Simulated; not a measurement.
# Zr4P8, a composed functional: a self-consistent calculation at fixed positions

Program: an electronic-structure code (development build), plane waves with its own PAW datasets. The cell is strained, with displaced atoms. It was generated, and needn't be a real material.

## Input

Lengths are in Å, energies in eV and positions fractional. Keys for the starting density, mixing and convergence are left out.

```yaml
crystal:
  lattice:
    - [6.703906, 0.078639, 0.100226]
    - [0.042516, 3.499304, 0.061022]
    - [0.134924, 0.151944, 8.87491]
  atoms:
    - { symbol: Zr, position: [0.280431, 0.262773, 0.165912] }
    - { symbol: Zr, position: [0.218661, 0.742129, 0.662951] }
    - { symbol: Zr, position: [0.792072, 0.24245, 0.332694] }
    - { symbol: Zr, position: [0.717336, 0.751219, 0.834367] }
    - { symbol: P, position: [0.907668, 0.248913, 0.646598] }
    - { symbol: P, position: [0.590935, 0.759746, 0.143134] }
    - { symbol: P, position: [0.413504, 0.248112, 0.847166] }
    - { symbol: P, position: [0.096058, 0.740009, 0.34929] }
    - { symbol: P, position: [0.883368, 0.239781, 0.039715] }
    - { symbol: P, position: [0.606059, 0.74305, 0.539205] }
    - { symbol: P, position: [0.391042, 0.230358, 0.463823] }
    - { symbol: P, position: [0.105632, 0.732205, 0.954589] }
kpoints:
  mp_grid: { grid: [3, 5, 2], shift: [0.0, 0.0, 0.5] }
magnetization:
  spin_polarized: false
scf:
  occupations: { method: fermi_dirac, width: 0.0464 }
  lower_state_search: "off"
hamiltonian:
  pseudopotentials: { kind: paw }
  xc:
    exchange: { pbe: { weight: 1.0, kappa: 0.935, mu: 0.2201 } }
    correlation: { pbe: { weight: 1.0, beta: 0.0412 } }
basis:
  ecutwfc: 420
```

## Result

- Free energy: -22872.3426 eV per cell, -1906.0285 eV per atom (its zero depends on the PAW datasets)
- Energy extrapolated to zero smearing: -22872.3394 eV per cell
- Valence electrons: 88
- k-points at the start of the run: 15
- Spin: not polarised

Electrons near each atom are the smooth valence density's integral over a sphere (radii in Å: Zr 1.40, P 1.39). The spheres may overlap, only waves up to 11 Å⁻¹ are summed, and the values aren't ionic charges.

| Atom | Electrons |
|---|---|
| Zr 1 | 10.07 |
| Zr 2 | 10.12 |
| Zr 3 | 10.07 |
| Zr 4 | 10.11 |
| P 5 | 4.60 |
| P 6 | 4.59 |
| P 7 | 4.61 |
| P 8 | 4.65 |
| P 9 | 4.69 |
| P 10 | 4.69 |
| P 11 | 4.71 |
| P 12 | 4.66 |

Long-wave Fourier components of the smooth valence density, as its integral over the cell times exp(-iG·r), in electrons:

| h k l | d, Å | Re | Im |
|---|---|---|---|
| 0 0 1 | 8.868 | -0.11 | 0.18 |
| 1 0 0 | 6.700 | 0.37 | -0.01 |
| 1 0 1 | 5.423 | -0.78 | -0.05 |
| 1 0 -1 | 5.272 | -0.42 | 1.45 |
| 0 0 2 | 4.434 | -9.18 | -0.27 |
| 1 0 2 | 3.749 | -17.0 | 0.61 |
| 1 0 -2 | 3.648 | 15.9 | -0.42 |
| 0 1 0 | 3.497 | -0.40 | 0.04 |
| 2 0 0 | 3.350 | -18.8 | 0.61 |
| 0 1 1 | 3.292 | -18.0 | -0.20 |
| 0 1 -1 | 3.216 | 16.9 | 0.17 |
| 2 0 1 | 3.165 | 4.79 | -0.43 |
| 1 1 0 | 3.130 | -0.21 | 0.83 |
| 2 0 -1 | 3.104 | -5.06 | -0.58 |

This state isn't known to be the ground state.
